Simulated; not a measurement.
# Sn2Nb6, a composed functional: a self-consistent calculation at fixed positions

Program: an electronic-structure code (development build), plane waves with its own PAW datasets. The cell is a known structure type with other elements put in, at an estimated volume. It was generated, and needn't be a real material.

## Input

Lengths are in Å, energies in eV and positions fractional. Keys for the starting density, mixing and convergence are left out.

```yaml
crystal:
  lattice:
    - [5.40376, 0.0, 0.0]
    - [0.0, 5.40376, 0.0]
    - [0.0, 0.0, 5.40376]
  atoms:
    - { symbol: Sn, position: [0.0, 0.0, 0.0] }
    - { symbol: Sn, position: [0.5, 0.5, 0.5] }
    - { symbol: Nb, position: [0.25, 0.0, 0.5] }
    - { symbol: Nb, position: [0.5, 0.75, 0.0] }
    - { symbol: Nb, position: [0.75, 0.0, 0.5] }
    - { symbol: Nb, position: [0.5, 0.25, 0.0] }
    - { symbol: Nb, position: [0.0, 0.5, 0.75] }
    - { symbol: Nb, position: [0.0, 0.5, 0.25] }
kpoints:
  mp_grid: { grid: [2, 2, 2], shift: [0, 0, 0] }
magnetization:
  spin_polarized: false
scf:
  occupations: { method: fermi_dirac }
hamiltonian:
  pseudopotentials: { kind: paw }
  xc:
    exchange: pbe
    correlation: pbe
    exx: { coeff: 0.279, omega: 0.18 }
basis:
  ecutwfc: 420
```

## Result

The hybrid ran on the mesh above. Its free energy and density were then corrected to a 4×4×4 mesh, by adding the change that a PBE run showed between the two meshes.

- Free energy: -39386.4263 eV per cell, -4923.3033 eV per atom (its zero depends on the PAW datasets)
- Valence electrons: 106
- k-points at the start of the run: 4
- Spin: not polarised

Electrons near each atom are the smooth valence density's integral over a sphere (radii in Å: Sn 1.40, Nb 1.40). The spheres may overlap, only waves up to 11 Å⁻¹ are summed, and the values aren't ionic charges.

| Atom | Electrons |
|---|---|
| Sn 1 | 12.49 |
| Sn 2 | 12.49 |
| Nb 3 | 11.26 |
| Nb 4 | 11.26 |
| Nb 5 | 11.26 |
| Nb 6 | 11.26 |
| Nb 7 | 11.26 |
| Nb 8 | 11.26 |

Long-wave Fourier components of the smooth valence density, as its integral over the cell times exp(-iG·r), in electrons:

| h k l | d, Å | Re | Im |
|---|---|---|---|
| 0 1 1 | 3.821 | 2.52 | 0.00 |
| 0 1 -1 | 3.821 | 2.52 | 0.00 |
| 1 0 1 | 3.821 | 2.52 | 0.00 |
| 1 0 -1 | 3.821 | 2.52 | 0.00 |
| 1 1 0 | 3.821 | 2.52 | 0.00 |
| 1 -1 0 | 3.821 | 2.52 | 0.00 |
| 0 0 2 | 2.702 | 26.9 | 0.00 |
| 0 2 0 | 2.702 | 26.9 | 0.00 |
| 2 0 0 | 2.702 | 26.9 | 0.00 |
| 0 1 2 | 2.417 | 20.0 | 0.00 |
| 0 1 -2 | 2.417 | 20.0 | 0.00 |
| 0 2 1 | 2.417 | -20.0 | 0.00 |
| 0 2 -1 | 2.417 | -20.0 | 0.00 |
| 1 0 2 | 2.417 | -20.0 | 0.00 |

This state isn't known to be the ground state.
